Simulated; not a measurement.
# La4CuLiO8, r2SCAN: a self-consistent calculation at fixed positions

Program: an electronic-structure code (development build), plane waves with its own PAW datasets. The cell matches entry 1000268 of the Crystallography Open Database, at 0.985 times its volume per atom.

## Input

Lengths are in Å, energies in eV and positions fractional. Keys for the starting density, mixing and convergence are left out.

```yaml
crystal:
  lattice:
    - [-5.225187, 0.0, 0.0]
    - [0.0, -5.224491, 0.0]
    - [0.0, 2.612245, 6.543747]
  atoms:
    - { symbol: La, position: [0.0, 0.3622, 0.7244] }
    - { symbol: La, position: [0.0, 0.6378, 0.2756] }
    - { symbol: La, position: [0.5, 0.8622, 0.7244] }
    - { symbol: La, position: [0.5, 0.1378, 0.2756] }
    - { symbol: Cu, position: [0.0, 0.0, 0.0] }
    - { symbol: Li, position: [0.5, 0.5, 0.0] }
    - { symbol: O, position: [0.752, 0.767, 0.0] }
    - { symbol: O, position: [0.248, 0.233, 0.0] }
    - { symbol: O, position: [0.752, 0.233, 0.0] }
    - { symbol: O, position: [0.248, 0.767, 0.0] }
    - { symbol: O, position: [0.0, 0.1808, 0.3616] }
    - { symbol: O, position: [0.0, 0.8192, 0.6384] }
    - { symbol: O, position: [0.5, 0.6808, 0.3616] }
    - { symbol: O, position: [0.5, 0.3192, 0.6384] }
kpoints:
  mp_grid: { grid: [4, 4, 3], shift: [0.0, 0.5, 0.0] }
magnetization:
  spin_polarized: false
scf:
  occupations: { method: fermi_dirac }
  lower_state_search: "off"
hamiltonian:
  pseudopotentials: { kind: paw }
  xc: r2scan
basis:
  ecutwfc: 500
```

## Result

- Free energy: -36465.1495 eV per cell, -2604.6535 eV per atom (its zero depends on the PAW datasets)
- Energy extrapolated to zero smearing: -36465.1489 eV per cell
- Valence electrons: 114
- k-points at the start of the run: 18
- Spin: not polarised

Electrons near each atom are the smooth valence density's integral over a sphere (radii in Å: La 1.40, Cu 1.40, Li 1.40, O 0.95). The spheres may overlap, only waves up to 11 Å⁻¹ are summed, and the values aren't ionic charges.

| Atom | Electrons |
|---|---|
| La 1 | 8.21 |
| La 2 | 8.21 |
| La 3 | 8.25 |
| La 4 | 8.25 |
| Cu 5 | 20.62 |
| Li 6 | 4.10 |
| O 7 | 5.79 |
| O 8 | 5.79 |
| O 9 | 5.79 |
| O 10 | 5.79 |
| O 11 | 5.68 |
| O 12 | 5.68 |
| O 13 | 5.67 |
| O 14 | 5.67 |

Long-wave Fourier components of the smooth valence density, as the integral over the cell of the density times exp(-iG·r), in electrons:

| h k l | d, Å | Re | Im |
|---|---|---|---|
| 0 0 1 | 6.544 | 22.9 | 0.00 |
| 1 0 0 | 5.225 | 14.8 | 0.00 |
| 0 1 0 | 4.852 | 16.7 | 0.00 |
| 0 1 -1 | 4.852 | 16.7 | 0.00 |
| 1 0 1 | 4.083 | 14.1 | 0.00 |
| 1 0 -1 | 4.083 | 14.1 | 0.00 |
| 1 1 0 | 3.556 | 12.5 | 0.00 |
| 1 1 -1 | 3.556 | 12.5 | 0.00 |
| 1 -1 0 | 3.556 | 12.5 | 0.00 |
| 1 -1 1 | 3.556 | 12.5 | 0.00 |
| 0 1 1 | 3.349 | 15.1 | 0.00 |
| 0 1 -2 | 3.349 | 15.1 | 0.00 |
| 0 0 2 | 3.272 | 15.3 | 0.00 |
| 1 1 1 | 2.819 | 11.2 | 0.00 |

This state isn't known to be the ground state.
